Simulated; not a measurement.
# ErNiTe, PBE: a self-consistent calculation at fixed positions

Program: an electronic-structure code (development build), plane waves with its own PAW datasets. The cell is a known structure type with other elements put in, then strained and with its atoms displaced. It was generated, and needn't be a real material.

## Input

Lengths are in Å, energies in eV and positions fractional. Keys for the starting density, mixing and convergence are left out.

```yaml
crystal:
  lattice:
    - [-0.02973, 3.322613, 3.230674]
    - [3.146631, 0.074314, 3.12663]
    - [3.227157, 3.299095, -0.006212]
  atoms:
    - { symbol: Er, position: [0.501001, 0.535801, 0.462832] }
    - { symbol: Ni, position: [0.283669, 0.246566, 0.222419] }
    - { symbol: Te, position: [0.985466, 0.998125, 0.024265] }
kpoints:
  mp_grid: { grid: [5, 5, 5], shift: [0.5, 0.5, 0.0] }
magnetization:
  spin_polarized: false
scf:
  occupations: { method: fermi_dirac }
  lower_state_search: "off"
hamiltonian:
  pseudopotentials: { kind: paw }
  xc: pbe
basis:
  ecutwfc: 420
```

## Result

- Free energy: -24907.9545 eV per cell, -8302.6515 eV per atom (its zero depends on the PAW datasets)
- Energy extrapolated to zero smearing: -24907.6748 eV per cell
- Valence electrons: 56
- k-points at the start of the run: 63
- Spin: not polarised

Electrons near each atom are the smooth valence density's integral over a sphere (radii in Å: Er 1.40, Ni 1.38, Te 1.40). The spheres may overlap, only waves up to 11 Å⁻¹ are summed, and the values aren't ionic charges.

| Atom | Electrons |
|---|---|
| Er 1 | 20.16 |
| Ni 2 | 17.67 |
| Te 3 | 14.19 |

Long-wave Fourier components of the smooth valence density, as its integral over the cell times exp(-iG·r), in electrons:

| h k l | d, Å | Re | Im |
|---|---|---|---|
| 1 0 0 | 3.777 | -8.64 | -13.6 |
| 0 0 1 | 3.740 | -2.52 | -20.3 |
| 1 1 1 | 3.728 | -5.17 | 14.4 |
| 0 1 0 | 3.616 | -4.63 | -11.0 |
| 1 0 1 | 3.272 | 10.8 | 3.41 |
| 0 1 1 | 3.200 | 11.2 | -4.00 |
| 1 1 0 | 3.179 | 10.7 | 0.20 |
| 2 1 1 | 2.316 | 30.6 | -2.42 |
| 1 1 2 | 2.307 | 30.1 | 3.20 |
| 1 0 -1 | 2.296 | 29.2 | -5.52 |
| 1 -1 0 | 2.269 | 29.7 | 0.40 |
| 0 1 -1 | 2.246 | 28.6 | -5.75 |
| 1 2 1 | 2.217 | 29.3 | -2.72 |
| 2 1 2 | 1.983 | -4.66 | -13.3 |

This state isn't known to be the ground state.
